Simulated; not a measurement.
# Pt2Te2Zn2Sb2, PBE: a self-consistent calculation at fixed positions

Program: an electronic-structure code (development build), plane waves with its own PAW datasets. The cell is a known structure type with other elements put in, then strained and with its atoms displaced. It was generated, and needn't be a real material.

## Input

Lengths are in Å, energies in eV and positions fractional. Keys for the starting density, mixing and convergence are left out.

```yaml
crystal:
  lattice:
    - [4.334185, 0.026387, 0.000733]
    - [0.026387, 4.319636, -0.037889]
    - [0.001616, -0.08348, 9.402311]
  atoms:
    - { symbol: Pt, position: [0.77403, 0.769923, 0.343147] }
    - { symbol: Pt, position: [0.311986, 0.241786, 0.647043] }
    - { symbol: Te, position: [0.263196, 0.748246, 0.514956] }
    - { symbol: Te, position: [0.728143, 0.204591, 0.490887] }
    - { symbol: Zn, position: [0.27927, 0.686761, 0.006864] }
    - { symbol: Zn, position: [0.738719, 0.237747, 0.022423] }
    - { symbol: Sb, position: [0.246343, 0.218765, 0.158535] }
    - { symbol: Sb, position: [0.737591, 0.763837, 0.820295] }
kpoints:
  mp_grid: { grid: [4, 4, 2], shift: [0.0, 0.0, 0.5] }
magnetization:
  spin_polarized: false
scf:
  occupations: { method: methfessel_paxton, width: 0.0945 }
  lower_state_search: "off"
hamiltonian:
  pseudopotentials: { kind: paw }
  xc: pbe
basis:
  ecutwfc: 420
```

## Result

- Free energy: -58608.3875 eV per cell, -7326.0484 eV per atom (its zero depends on the PAW datasets)
- Energy extrapolated to zero smearing: -58608.3879 eV per cell
- Valence electrons: 122
- k-points at the start of the run: 16
- Spin: not polarised

Electrons near each atom are the smooth valence density's integral over a sphere (radii in Å: Pt 1.40, Te 1.40, Zn 1.40, Sb 1.40). The spheres may overlap, only waves up to 11 Å⁻¹ are summed, and the values aren't ionic charges.

| Atom | Electrons |
|---|---|
| Pt 1 | 17.17 |
| Pt 2 | 17.33 |
| Te 3 | 14.39 |
| Te 4 | 14.61 |
| Zn 5 | 11.34 |
| Zn 6 | 11.36 |
| Sb 7 | 13.27 |
| Sb 8 | 13.02 |

Long-wave Fourier components of the smooth valence density, as its integral over the cell times exp(-iG·r), in electrons:

| h k l | d, Å | Re | Im |
|---|---|---|---|
| 0 0 1 | 9.401 | -13.0 | -1.27 |
| 0 0 2 | 4.701 | 22.6 | -6.82 |
| 1 0 0 | 4.334 | -8.97 | 0.89 |
| 0 1 0 | 4.319 | 5.84 | -0.21 |
| 0 1 -1 | 3.951 | -6.22 | 0.40 |
| 1 0 1 | 3.937 | 6.40 | -7.56 |
| 1 0 -1 | 3.935 | -2.87 | 5.42 |
| 0 1 1 | 3.898 | -5.41 | -3.42 |
| 0 1 -2 | 3.209 | 34.0 | -3.70 |
| 1 0 2 | 3.187 | -41.0 | 1.62 |
| 1 0 -2 | 3.186 | 34.2 | -9.05 |
| 0 1 2 | 3.153 | -37.6 | -3.31 |
| 0 0 3 | 3.134 | 1.34 | -5.24 |
| 1 1 0 | 3.078 | -3.97 | 11.2 |

This state isn't known to be the ground state.
